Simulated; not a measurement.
# F8Cs2As2, a composed functional: a self-consistent calculation at fixed positions

Program: an electronic-structure code (development build), plane waves with its own PAW datasets. The cell matches entry 7117910 of the Crystallography Open Database, at 1.006 times its volume per atom.

## Input

Lengths are in Å, energies in eV and positions fractional. Keys for the starting density, mixing and convergence are left out.

```yaml
crystal:
  lattice:
    - [6.61034264, 0.0, 0.0]
    - [0.0, 4.88245042, 0.0]
    - [-3.17684453, 0.0, 7.89467271]
  atoms:
    - { symbol: F, position: [0.5457, 0.956, 0.704] }
    - { symbol: F, position: [0.4543, 0.456, 0.296] }
    - { symbol: Cs, position: [0.09711, 0.7934, 0.78213] }
    - { symbol: Cs, position: [0.90289, 0.2934, 0.21787] }
    - { symbol: F, position: [0.494, 0.3642, 0.8738] }
    - { symbol: F, position: [0.506, 0.8642, 0.1262] }
    - { symbol: As, position: [0.54168, 0.2912, 0.68915] }
    - { symbol: As, position: [0.45832, 0.7912, 0.31085] }
    - { symbol: F, position: [0.8398, 0.315, 0.8337] }
    - { symbol: F, position: [0.1602, 0.815, 0.1663] }
    - { symbol: F, position: [0.2339, 0.283, 0.5867] }
    - { symbol: F, position: [0.7661, 0.783, 0.4133] }
kpoints:
  mp_grid: { grid: [3, 4, 3], shift: [0.0, 0.5, 0.0] }
magnetization:
  spin_polarized: false
scf:
  occupations: { method: fermi_dirac, width: 0.0894 }
  lower_state_search: "off"
hamiltonian:
  pseudopotentials: { kind: paw }
  xc: { exchange: r2scan, correlation: pbesol }
basis:
  ecutwfc: 500
```

## Result

- Free energy: -27629.9057 eV per cell, -2302.4921 eV per atom (its zero depends on the PAW datasets)
- Energy extrapolated to zero smearing: -27629.9057 eV per cell
- Valence electrons: 104
- k-points at the start of the run: 10
- Spin: not polarised

Electrons near each atom are the smooth valence density's integral over a sphere (radii in Å: F 0.96, Cs 1.40, As 1.40). The spheres may overlap, only waves up to 11 Å⁻¹ are summed, and the values aren't ionic charges.

| Atom | Electrons |
|---|---|
| F 1 | 6.88 |
| F 2 | 6.88 |
| Cs 3 | 6.70 |
| Cs 4 | 6.70 |
| F 5 | 6.81 |
| F 6 | 6.81 |
| As 7 | 15.73 |
| As 8 | 15.73 |
| F 9 | 6.77 |
| F 10 | 6.77 |
| F 11 | 6.77 |
| F 12 | 6.77 |

Long-wave Fourier components of the smooth valence density, as the integral over the cell of the density times exp(-iG·r), in electrons:

| h k l | d, Å | Re | Im |
|---|---|---|---|
| 0 0 1 | 7.895 | -6.51 | 0.00 |
| 1 0 0 | 6.133 | -31.9 | 0.00 |
| 1 0 -1 | 6.062 | 13.4 | 0.00 |
| 0 1 1 | 4.152 | 31.2 | -3.16 |
| 0 1 -1 | 4.152 | -31.2 | 3.16 |
| 1 0 1 | 4.150 | 1.22 | 0.00 |
| 1 0 -2 | 4.085 | 27.4 | 0.00 |
| 0 0 2 | 3.947 | -35.4 | 0.00 |
| 1 1 0 | 3.820 | 6.77 | -0.98 |
| 1 -1 0 | 3.820 | -6.77 | -0.98 |
| 1 1 -1 | 3.802 | 37.5 | -4.38 |
| 1 -1 -1 | 3.802 | -37.5 | -4.38 |
| 2 0 -1 | 3.305 | -7.57 | 0.00 |
| 1 1 1 | 3.162 | -7.67 | -4.85 |

This state isn't known to be the ground state.
